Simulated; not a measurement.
# Cu2Si2Yb, PBE: a self-consistent calculation at fixed positions

Program: an electronic-structure code (development build), plane waves with its own PAW datasets. The cell is a known structure type with other elements put in, at an estimated volume. It was generated, and needn't be a real material.

## Input

Lengths are in Å, energies in eV and positions fractional. Keys for the starting density, mixing and convergence are left out.

```yaml
crystal:
  lattice:
    - [0.0, 3.969519, 0.0]
    - [3.969519, 0.0, 0.0]
    - [1.98476, 1.98476, -4.841287]
  atoms:
    - { symbol: Cu, position: [0.75, 0.25, 0.5] }
    - { symbol: Cu, position: [0.25, 0.75, 0.5] }
    - { symbol: Si, position: [0.375, 0.375, 0.25] }
    - { symbol: Si, position: [0.625, 0.625, 0.75] }
    - { symbol: Yb, position: [0.0, 0.0, 0.0] }
kpoints:
  mp_grid: { grid: [5, 5, 4], shift: [0.5, 0.5, 0.5] }
magnetization:
  spin_polarized: false
scf:
  occupations: { method: fermi_dirac, width: 0.0609 }
  lower_state_search: "off"
hamiltonian:
  pseudopotentials: { kind: paw }
  xc: pbe
basis:
  ecutwfc: 420
```

## Result

- Free energy: -28319.3380 eV per cell, -5663.8676 eV per atom (its zero depends on the PAW datasets)
- Energy extrapolated to zero smearing: -28319.3186 eV per cell
- Valence electrons: 70
- k-points at the start of the run: 30
- Spin: not polarised

Electrons near each atom are the smooth valence density's integral over a sphere (radii in Å: Cu 1.40, Si 1.40, Yb 1.40). The spheres may overlap, only waves up to 11 Å⁻¹ are summed, and the values aren't ionic charges.

| Atom | Electrons |
|---|---|
| Cu 1 | 18.95 |
| Cu 2 | 18.95 |
| Si 3 | 3.68 |
| Si 4 | 3.68 |
| Yb 5 | 22.12 |

Long-wave Fourier components of the smooth valence density, as its integral over the cell times exp(-iG·r), in electrons:

| h k l | d, Å | Re | Im |
|---|---|---|---|
| 0 0 1 | 4.841 | -13.6 | 0.00 |
| 0 1 0 | 3.673 | 15.8 | 0.00 |
| 0 1 1 | 3.673 | 15.8 | 0.00 |
| 1 0 0 | 3.673 | 15.8 | 0.00 |
| 1 0 1 | 3.673 | 15.8 | 0.00 |
| 1 1 1 | 2.807 | -10.7 | 0.00 |
| 1 -1 0 | 2.807 | -10.7 | 0.00 |
| 0 1 2 | 2.504 | 15.3 | 0.00 |
| 0 1 -1 | 2.504 | 15.3 | 0.00 |
| 1 0 2 | 2.504 | 15.3 | 0.00 |
| 1 0 -1 | 2.504 | 15.3 | 0.00 |
| 1 1 0 | 2.428 | 40.1 | 0.00 |
| 1 1 2 | 2.428 | 40.1 | 0.00 |
| 1 -1 1 | 2.428 | 40.1 | 0.00 |

This state isn't known to be the ground state.
